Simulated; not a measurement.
# SbPt4Si3, a composed functional: a self-consistent calculation at fixed positions

Program: an electronic-structure code (development build), plane waves with its own PAW datasets. The cell is a known structure type with other elements put in, at an estimated volume. It was generated, and needn't be a real material.

## Input

Lengths are in Å, energies in eV and positions fractional. Keys for the starting density, mixing and convergence are left out.

```yaml
crystal:
  lattice:
    - [-3.370185, 3.370185, 3.370185]
    - [3.370185, -3.370185, 3.370185]
    - [3.370185, 3.370185, -3.370185]
  atoms:
    - { symbol: Sb, position: [0.0, 0.0, 0.0] }
    - { symbol: Pt, position: [0.3804, 0.3804, 0.3804] }
    - { symbol: Pt, position: [0.6196, 0.0, 0.0] }
    - { symbol: Pt, position: [0.0, 0.0, 0.6196] }
    - { symbol: Pt, position: [0.0, 0.6196, 0.0] }
    - { symbol: Si, position: [0.0, 0.5, 0.5] }
    - { symbol: Si, position: [0.5, 0.0, 0.5] }
    - { symbol: Si, position: [0.5, 0.5, 0.0] }
kpoints:
  mp_grid: { grid: [4, 4, 4], shift: [0.0, 0.0, 0.0] }
magnetization:
  spin_polarized: false
scf:
  occupations: { method: fermi_dirac }
  lower_state_search: "off"
hamiltonian:
  pseudopotentials: { kind: paw }
  xc: { exchange: { slater: 0.59, rpbe: 0.41 }, correlation: pbe }
basis:
  ecutwfc: 420
```

## Result

- Free energy: -57441.8394 eV per cell, -7180.2299 eV per atom (its zero depends on the PAW datasets)
- Energy extrapolated to zero smearing: -57441.7627 eV per cell
- Valence electrons: 99
- k-points at the start of the run: 8
- Spin: not polarised

Electrons near each atom are the smooth valence density's integral over a sphere (radii in Å: Sb 1.40, Pt 1.40, Si 1.40). The spheres may overlap, only waves up to 11 Å⁻¹ are summed, and the values aren't ionic charges.

| Atom | Electrons |
|---|---|
| Sb 1 | 14.60 |
| Pt 2 | 17.11 |
| Pt 3 | 17.11 |
| Pt 4 | 17.11 |
| Pt 5 | 17.11 |
| Si 6 | 2.86 |
| Si 7 | 2.86 |
| Si 8 | 2.86 |

Long-wave Fourier components of the smooth valence density, as its integral over the cell times exp(-iG·r), in electrons:

| h k l | d, Å | Re | Im |
|---|---|---|---|
| 0 1 -1 | 4.766 | 17.3 | 0.00 |
| 1 0 0 | 4.766 | 17.3 | 0.00 |
| 0 0 1 | 4.766 | 17.3 | 0.00 |
| 0 1 0 | 4.766 | 17.3 | 0.00 |
| 1 0 -1 | 4.766 | 17.3 | 0.00 |
| 1 -1 0 | 4.766 | 17.3 | 0.00 |
| 1 1 -1 | 3.370 | -21.2 | 0.00 |
| 1 -1 1 | 3.370 | -21.2 | 0.00 |
| 1 -1 -1 | 3.370 | -21.2 | 0.00 |
| 0 1 -2 | 2.752 | 3.55 | 23.7 |
| 0 2 -1 | 2.752 | 3.55 | -23.7 |
| 1 0 1 | 2.752 | 3.55 | 23.7 |
| 1 0 -2 | 2.752 | 3.55 | 23.7 |
| 1 1 0 | 2.752 | 3.55 | 23.7 |

This state isn't known to be the ground state.
